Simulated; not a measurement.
# O6Cr2, r2SCAN: a self-consistent calculation at fixed positions

Program: an electronic-structure code (development build), plane waves with its own PAW datasets. The cell is strained, with displaced atoms. It was generated, and needn't be a real material.

## Input

Lengths are in Å, energies in eV and positions fractional. Keys for the starting density, mixing and convergence are left out.

```yaml
crystal:
  lattice:
    - [2.27458579, 4.30659965, 0.0617629]
    - [2.50309651, -4.43448768, -0.01604757]
    - [-0.05482212, -0.05222222, -5.77508055]
  atoms:
    - { symbol: O, position: [0.14407484, 0.43719046, 0.76335321] }
    - { symbol: O, position: [0.45905204, 0.16777709, 0.24495911] }
    - { symbol: Cr, position: [0.89193192, 0.07599881, 0.76438151] }
    - { symbol: Cr, position: [0.12566585, 0.95002968, 0.27001023] }
    - { symbol: O, position: [0.87248037, 0.86869823, 0.01506537] }
    - { symbol: O, position: [0.89339051, 0.9031017, 0.5034973] }
    - { symbol: O, position: [0.65448711, 0.21138708, 0.74497559] }
    - { symbol: O, position: [0.18626538, 0.62287282, 0.24214269] }
kpoints:
  mp_grid: { grid: [5, 4, 3], shift: [0.5, 0.5, 0.5] }
magnetization:
  spin_polarized: false
scf:
  occupations: { method: fermi_dirac }
  lower_state_search: "off"
hamiltonian:
  pseudopotentials: { kind: paw }
  xc: r2scan
basis:
  ecutwfc: 500
```

## Result

- Free energy: -10169.7251 eV per cell, -1271.2156 eV per atom (its zero depends on the PAW datasets)
- Energy extrapolated to zero smearing: -10169.7193 eV per cell
- Valence electrons: 64
- k-points at the start of the run: 30
- Spin: not polarised

Electrons near each atom are the smooth valence density's integral over a sphere (radii in Å: O 0.95, Cr 1.40). The spheres may overlap, only waves up to 11 Å⁻¹ are summed, and the values aren't ionic charges.

| Atom | Electrons |
|---|---|
| O 1 | 5.68 |
| O 2 | 6.06 |
| Cr 3 | 16.33 |
| Cr 4 | 16.65 |
| O 5 | 5.72 |
| O 6 | 5.79 |
| O 7 | 5.61 |
| O 8 | 5.42 |

Long-wave Fourier components of the smooth valence density, as the integral over the cell of the density times exp(-iG·r), in electrons:

| h k l | d, Å | Re | Im |
|---|---|---|---|
| 0 0 1 | 5.774 | 0.31 | -0.39 |
| 1 -1 0 | 4.365 | 7.29 | 0.65 |
| 0 1 0 | 4.284 | 23.1 | -2.65 |
| 1 0 0 | 4.097 | 20.8 | 0.20 |
| 1 -1 -1 | 3.514 | 23.2 | 2.81 |
| 0 1 -1 | 3.455 | -15.2 | 2.97 |
| 1 -1 1 | 3.451 | -23.8 | 0.98 |
| 0 1 1 | 3.426 | 12.0 | -2.93 |
| 1 0 -1 | 3.382 | 18.1 | -2.27 |
| 1 0 1 | 3.301 | -18.6 | 4.55 |
| 0 0 2 | 2.887 | -25.8 | 2.56 |
| 1 -2 0 | 2.546 | 12.9 | -13.8 |
| 1 -1 -2 | 2.429 | 10.2 | -1.19 |
| 2 -1 0 | 2.428 | 6.09 | 13.4 |

This state isn't known to be the ground state. Spin polarisation was switched off, and a magnetic state may lie much lower.
